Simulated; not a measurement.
# F6TlTi, r2SCAN +U: a self-consistent calculation at fixed positions

Program: an electronic-structure code (development build), plane waves with its own PAW datasets. The cell is a known structure type with other elements put in, at an estimated volume. It was generated, and needn't be a real material.

## Input

Lengths are in Å, energies in eV and positions fractional. Keys for the starting density, mixing and convergence are left out.

```yaml
crystal:
  lattice:
    - [4.67386131, 0.0, 0.0]
    - [-0.55583323, 4.64069362, 0.0]
    - [-0.55583323, -0.62638193, 4.59822567]
  atoms:
    - { symbol: F, position: [0.272, 0.272, 0.861] }
    - { symbol: F, position: [0.861, 0.272, 0.272] }
    - { symbol: F, position: [0.272, 0.861, 0.272] }
    - { symbol: F, position: [0.728, 0.728, 0.139] }
    - { symbol: F, position: [0.728, 0.139, 0.728] }
    - { symbol: F, position: [0.139, 0.728, 0.728] }
    - { symbol: Tl, position: [0.5, 0.5, 0.5] }
    - { symbol: Ti, position: [0.0, 0.0, 0.0], spin: 1.0 }
kpoints:
  mp_grid: { grid: [4, 4, 4], shift: [0.5, 0.5, 0.5] }
magnetization:
  spin_polarized: true
scf:
  occupations: { method: fermi_dirac }
hamiltonian:
  pseudopotentials: { kind: paw }
  xc: r2scan
  hubbard:
    projectors: all-electron-ortho-atomic
    sites: [{ species: Ti, l: d, u: 5.32, j: 0.6 }]
basis:
  ecutwfc: 500
```

## Result

- Free energy: -18822.8699 eV per cell, -2352.8587 eV per atom (its zero depends on the PAW datasets)
- Energy extrapolated to zero smearing: -18822.8443 eV per cell
- Valence electrons: 67
- k-points at the start of the run: 10
- Spin: collinear
- Total spin moment of the cell: about 0.7 μB

Electrons near each atom are the smooth valence density's integral over a sphere (radii in Å: F 0.96, Tl 1.40, Ti 1.40). The spheres may overlap, only waves up to 11 Å⁻¹ are summed, and the values aren't ionic charges. The spin moments are the program's own, from other spheres that don't overlap.

| Atom | Electrons | Spin moment, μB |
|---|---|---|
| F 1 | 6.74 | 0.04 |
| F 2 | 6.74 | 0.04 |
| F 3 | 6.74 | 0.04 |
| F 4 | 6.74 | 0.04 |
| F 5 | 6.74 | 0.04 |
| F 6 | 6.74 | 0.04 |
| Tl 7 | 10.96 | 0.18 |
| Ti 8 | 11.77 | 0.03 |

Eigenvalues of the Hubbard occupation matrices (spin up; spin down):

- Ti 8 3d: 0.12 0.13 0.13 0.26 0.26; 0.13 0.13 0.13 0.25 0.25

Long-wave Fourier components of the smooth valence density, as its integral over the cell times exp(-iG·r), in electrons:

| h k l | d, Å | Re | Im |
|---|---|---|---|
| 0 0 1 | 4.598 | 4.21 | 0.00 |
| 0 1 0 | 4.598 | 4.21 | 0.00 |
| 1 0 0 | 4.598 | 4.21 | 0.00 |
| 0 1 -1 | 3.496 | 7.30 | 0.00 |
| 1 0 -1 | 3.496 | 7.30 | 0.00 |
| 1 -1 0 | 3.496 | 7.30 | 0.00 |
| 0 1 1 | 3.052 | 18.3 | 0.00 |
| 1 0 1 | 3.052 | 18.3 | 0.00 |
| 1 1 0 | 3.052 | 18.3 | 0.00 |
| 1 1 -1 | 2.783 | 9.38 | 0.00 |
| 1 -1 1 | 2.783 | 9.38 | 0.00 |
| 1 -1 -1 | 2.783 | 9.38 | 0.00 |
| 1 1 1 | 2.356 | -22.6 | 0.00 |
| 0 0 2 | 2.299 | -8.68 | 0.00 |

This state isn't known to be the ground state.
